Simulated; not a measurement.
# MnO6MoBa2, a composed functional: a self-consistent calculation at fixed positions

Program: an electronic-structure code (development build), plane waves with its own PAW datasets. The cell is a slab in vacuum. It was generated, and needn't be a real material.

## Input

Lengths are in Å, energies in eV and positions fractional. Keys for the starting density, mixing and convergence are left out.

```yaml
crystal:
  lattice:
    - [5.905247, 0.0, 0.0]
    - [2.669059, 5.094179, 0.0]
    - [0.0, 0.0, 20.61713997]
  atoms:
    - { symbol: Mn, position: [0.049423, 0.091806, 0.41227833] }
    - { symbol: O, position: [0.409984, 0.83915, 0.45987411] }
    - { symbol: O, position: [0.53106, 0.546118, 0.57951673] }
    - { symbol: O, position: [0.97564, 0.499262, 0.58772167] }
    - { symbol: O, position: [0.876559, 0.855266, 0.459438] }
    - { symbol: O, position: [0.852761, 0.37692, 0.47235011] }
    - { symbol: O, position: [0.543728, 0.98424, 0.57648236] }
    - { symbol: Mo, position: [0.731655, 0.686959, 0.5223435] }
    - { symbol: Ba, position: [0.375837, 0.329589, 0.4600386] }
    - { symbol: Ba, position: [0.034326, 0.988379, 0.5814905] }
kpoints:
  mp_grid: { grid: [4, 4, 1], shift: [0.0, 0.5, 0.0] }
magnetization:
  spin_polarized: false
scf:
  occupations: { method: cold, width: 0.0592 }
  lower_state_search: "off"
hamiltonian:
  pseudopotentials: { kind: paw }
  xc: { exchange: r2scan, correlation: pbesol }
efield:
  axis: 3
  dipole_correction: true
basis:
  ecutwfc: 500
```

## Result

- Free energy: -24251.0940 eV per cell, -2425.1094 eV per atom (its zero depends on the PAW datasets)
- Energy extrapolated to zero smearing: -24251.0927 eV per cell
- Valence electrons: 85
- k-points at the start of the run: 8
- Spin: not polarised

Electrons near each atom are the smooth valence density's integral over a sphere (radii in Å: Mn 1.40, O 0.95, Mo 1.40, Ba 1.40). The spheres may overlap, only waves up to 11 Å⁻¹ are summed, and the values aren't ionic charges.

| Atom | Electrons |
|---|---|
| Mn 1 | 14.17 |
| O 2 | 5.62 |
| O 3 | 5.54 |
| O 4 | 5.63 |
| O 5 | 5.64 |
| O 6 | 5.77 |
| O 7 | 5.64 |
| Mo 8 | 13.26 |
| Ba 9 | 7.32 |
| Ba 10 | 7.31 |

Long-wave Fourier components of the smooth valence density, as its integral over the cell times exp(-iG·r), in electrons:

| h k l | d, Å | Re | Im |
|---|---|---|---|
| 0 0 1 | 20.617 | -77.3 | 1.32 |
| 0 0 2 | 10.309 | 56.8 | -1.61 |
| 0 0 3 | 6.872 | -30.0 | 0.27 |
| 1 0 0 | 5.231 | 9.88 | 9.70 |
| 0 0 4 | 5.154 | 4.70 | 2.59 |
| 0 1 0 | 5.094 | 6.96 | 5.21 |
| 1 0 1 | 5.070 | -12.4 | -15.1 |
| 1 0 -1 | 5.070 | -3.19 | -4.75 |
| 1 1 0 | 4.984 | -2.77 | -18.0 |
| 0 1 1 | 4.946 | -11.3 | -12.1 |
| 0 1 -1 | 4.946 | 0.52 | 0.61 |
| 1 1 1 | 4.845 | 1.36 | 11.0 |
| 1 1 -1 | 4.845 | 6.00 | 21.1 |
| 1 0 2 | 4.665 | 10.6 | 19.2 |

This state isn't known to be the ground state.
